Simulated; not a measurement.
# Pb3La, a composed functional: a self-consistent calculation at fixed positions

Program: an electronic-structure code (development build), plane waves with its own PAW datasets. The cell is a known structure type with other elements put in, then strained and with its atoms displaced. It was generated, and needn't be a real material.

## Input

Lengths are in Å, energies in eV and positions fractional. Keys for the starting density, mixing and convergence are left out.

```yaml
crystal:
  lattice:
    - [4.867615, 0.000736, -0.002984]
    - [0.000736, 4.862663, 0.001838]
    - [-0.002984, 0.001838, 4.867698]
  atoms:
    - { symbol: Pb, position: [0.983426, 0.568377, 0.563558] }
    - { symbol: Pb, position: [0.55062, 0.961803, 0.483985] }
    - { symbol: Pb, position: [0.408522, 0.509751, 0.036805] }
    - { symbol: La, position: [0.951774, 0.054465, 0.972415] }
kpoints:
  mp_grid: { grid: [2, 2, 2], shift: [0, 0, 0] }
magnetization:
  spin_polarized: false
scf:
  occupations: { method: gaussian, width: 0.0121 }
hamiltonian:
  pseudopotentials: { kind: paw }
  xc:
    exchange: pbe
    correlation: pbe
    exx: { coeff: 0.222, omega: 0.248 }
basis:
  ecutwfc: 420
```

## Result

The hybrid ran on the mesh above. Its free energy and density were then corrected to a 4×4×4 mesh, by adding the change that a PBE run showed between the two meshes.

- Free energy: -41983.8087 eV per cell, -10495.9522 eV per atom (its zero depends on the PAW datasets)
- Valence electrons: 53
- k-points at the start of the run: 8
- Spin: not polarised

Electrons near each atom are the smooth valence density's integral over a sphere (radii in Å: Pb 1.40, La 1.40). The spheres may overlap, only waves up to 11 Å⁻¹ are summed, and the values aren't ionic charges.

| Atom | Electrons |
|---|---|
| Pb 1 | 12.17 |
| Pb 2 | 12.14 |
| Pb 3 | 12.09 |
| La 4 | 8.25 |

Long-wave Fourier components of the smooth valence density, as its integral over the cell times exp(-iG·r), in electrons:

| h k l | d, Å | Re | Im |
|---|---|---|---|
| 0 0 1 | 4.868 | -3.13 | 1.89 |
| 1 0 0 | 4.868 | -1.74 | 0.77 |
| 0 1 0 | 4.863 | -3.36 | 5.27 |
| 1 0 -1 | 3.444 | -0.79 | -13.2 |
| 0 1 1 | 3.442 | -5.70 | -7.44 |
| 1 1 0 | 3.441 | -4.36 | 7.43 |
| 1 0 1 | 3.440 | -3.61 | 0.03 |
| 1 -1 0 | 3.440 | -3.89 | 8.16 |
| 0 1 -1 | 3.439 | -4.11 | -5.27 |
| 1 -1 -1 | 2.811 | 17.2 | 8.21 |
| 1 1 -1 | 2.810 | 22.3 | 3.25 |
| 1 1 1 | 2.809 | 22.2 | -2.04 |
| 1 -1 1 | 2.807 | 21.9 | 3.14 |
| 0 0 2 | 2.434 | 17.3 | -4.77 |

This state isn't known to be the ground state.
